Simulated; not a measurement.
# InTlS2, a composed functional: a self-consistent calculation at fixed positions

Program: an electronic-structure code (development build), plane waves with its own PAW datasets. The cell matches entry 7222900 of the Crystallography Open Database, at 1.012 times its volume per atom.

## Input

Lengths are in Å, energies in eV and positions fractional. Keys for the starting density, mixing and convergence are left out.

```yaml
crystal:
  lattice:
    - [7.76185455, 0.0, 0.0]
    - [6.81477776, 3.71553852, 0.0]
    - [6.81477776, 1.73706891, 3.28447946]
  atoms:
    - { symbol: In, position: [0.5, 0.5, 0.5] }
    - { symbol: Tl, position: [0.0, 0.0, 0.0] }
    - { symbol: S, position: [0.23, 0.23, 0.23] }
    - { symbol: S, position: [0.77, 0.77, 0.77] }
kpoints:
  mp_grid: { grid: [3, 3, 3], shift: [0, 0, 0] }
magnetization:
  spin_polarized: false
scf:
  occupations: { method: gaussian, width: 0.1394 }
hamiltonian:
  pseudopotentials: { kind: paw }
  xc: { exchange: pbe, correlation: pbe, exx: { coeff: 0.099 } }
basis:
  ecutwfc: 420
```

## Result

The hybrid ran on the mesh above. Its free energy and density were then corrected to a 6×6×6 mesh, by adding the change that a PBE run showed between the two meshes.

- Free energy: -18850.2462 eV per cell, -4712.5616 eV per atom (its zero depends on the PAW datasets)
- Valence electrons: 38
- k-points at the start of the run: 6
- Spin: not polarised

Electrons near each atom are the smooth valence density's integral over a sphere (radii in Å: In 1.40, Tl 1.40, S 1.32). The spheres may overlap, only waves up to 11 Å⁻¹ are summed, and the values aren't ionic charges.

| Atom | Electrons |
|---|---|
| In 1 | 11.40 |
| Tl 2 | 11.16 |
| S 3 | 5.33 |
| S 4 | 5.33 |

Long-wave Fourier components of the smooth valence density, as the integral over the cell of the density times exp(-iG·r), in electrons:

| h k l | d, Å | Re | Im |
|---|---|---|---|
| 1 1 1 | 7.439 | -4.06 | 0.00 |
| 2 2 2 | 3.720 | 11.9 | 0.00 |
| 1 0 0 | 3.284 | 0.27 | 0.00 |
| 0 0 1 | 3.284 | 0.27 | 0.00 |
| 0 1 0 | 3.284 | 0.27 | 0.00 |
| 0 1 1 | 3.183 | 9.55 | 0.00 |
| 1 0 1 | 3.183 | 9.55 | 0.00 |
| 1 1 0 | 3.183 | 9.55 | 0.00 |
| 1 1 2 | 2.853 | 18.0 | 0.00 |
| 2 1 1 | 2.853 | 18.0 | 0.00 |
| 1 2 1 | 2.853 | 18.0 | 0.00 |
| 1 2 2 | 2.664 | 1.77 | 0.00 |
| 2 1 2 | 2.664 | 1.77 | 0.00 |
| 2 2 1 | 2.664 | 1.77 | 0.00 |

This state isn't known to be the ground state.
